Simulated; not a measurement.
# Co, r2SCAN: a self-consistent calculation at fixed positions

Program: an electronic-structure code (development build), plane waves with its own PAW datasets. The system is an isolated atom, molecule or cluster in a periodic box.

## Input

Lengths are in Å, energies in eV and positions fractional. Keys for the starting density, mixing and convergence are left out.

```yaml
crystal:
  lattice:
    - [11.232233, 0.0, 0.0]
    - [0.0, 9.677024, 0.0]
    - [0.0, 0.0, 11.474864]
  atoms:
    - { symbol: Co, position: [0.755157, 0.417936, 0.44033] }
kpoints:
  mp_grid: { grid: [1, 1, 1], shift: [0.0, 0.0, 0.0] }
magnetization:
  spin_polarized: false
scf:
  occupations: { method: fermi_dirac }
  lower_state_search: "off"
hamiltonian:
  pseudopotentials: { kind: paw }
  xc: r2scan
basis:
  ecutwfc: 500
```

## Result

- Free energy: -5123.9700 eV per cell, -5123.9700 eV per atom (its zero depends on the PAW datasets)
- Energy extrapolated to zero smearing: -5123.6451 eV per cell
- Valence electrons: 17
- k-points at the start of the run: 1
- Spin: not polarised

Electrons near each atom are the smooth valence density's integral over a sphere (radii in Å: Co 1.39). The spheres may overlap, only waves up to 11 Å⁻¹ are summed, and the values aren't ionic charges.

| Atom | Electrons |
|---|---|
| Co 1 | 15.76 |

Long-wave Fourier components of the smooth valence density, as its integral over the cell times exp(-iG·r), in electrons:

| h k l | d, Å | Re | Im |
|---|---|---|---|
| 0 0 1 | 11.475 | -15.4 | -6.06 |
| 1 0 0 | 11.232 | 0.54 | 16.5 |
| 0 1 0 | 9.677 | -14.2 | -8.08 |
| 1 0 1 | 8.027 | 5.41 | -15.2 |
| 1 0 -1 | 8.027 | -6.38 | -14.8 |
| 0 1 1 | 7.398 | 10.0 | 12.4 |
| 0 1 -1 | 7.398 | 15.8 | 2.24 |
| 1 1 0 | 7.331 | 7.41 | -14.1 |
| 1 -1 0 | 7.331 | -8.31 | -13.6 |
| 1 1 1 | 6.178 | -11.8 | 10.2 |
| 1 1 -1 | 6.178 | -1.68 | 15.5 |
| 1 -1 1 | 6.178 | 2.68 | 15.3 |
| 1 -1 -1 | 6.178 | 12.4 | 9.40 |
| 0 0 2 | 5.737 | 11.3 | 10.5 |

A later search on this cell and these settings reached a state 149 meV per atom lower, so the state above isn't the ground state.
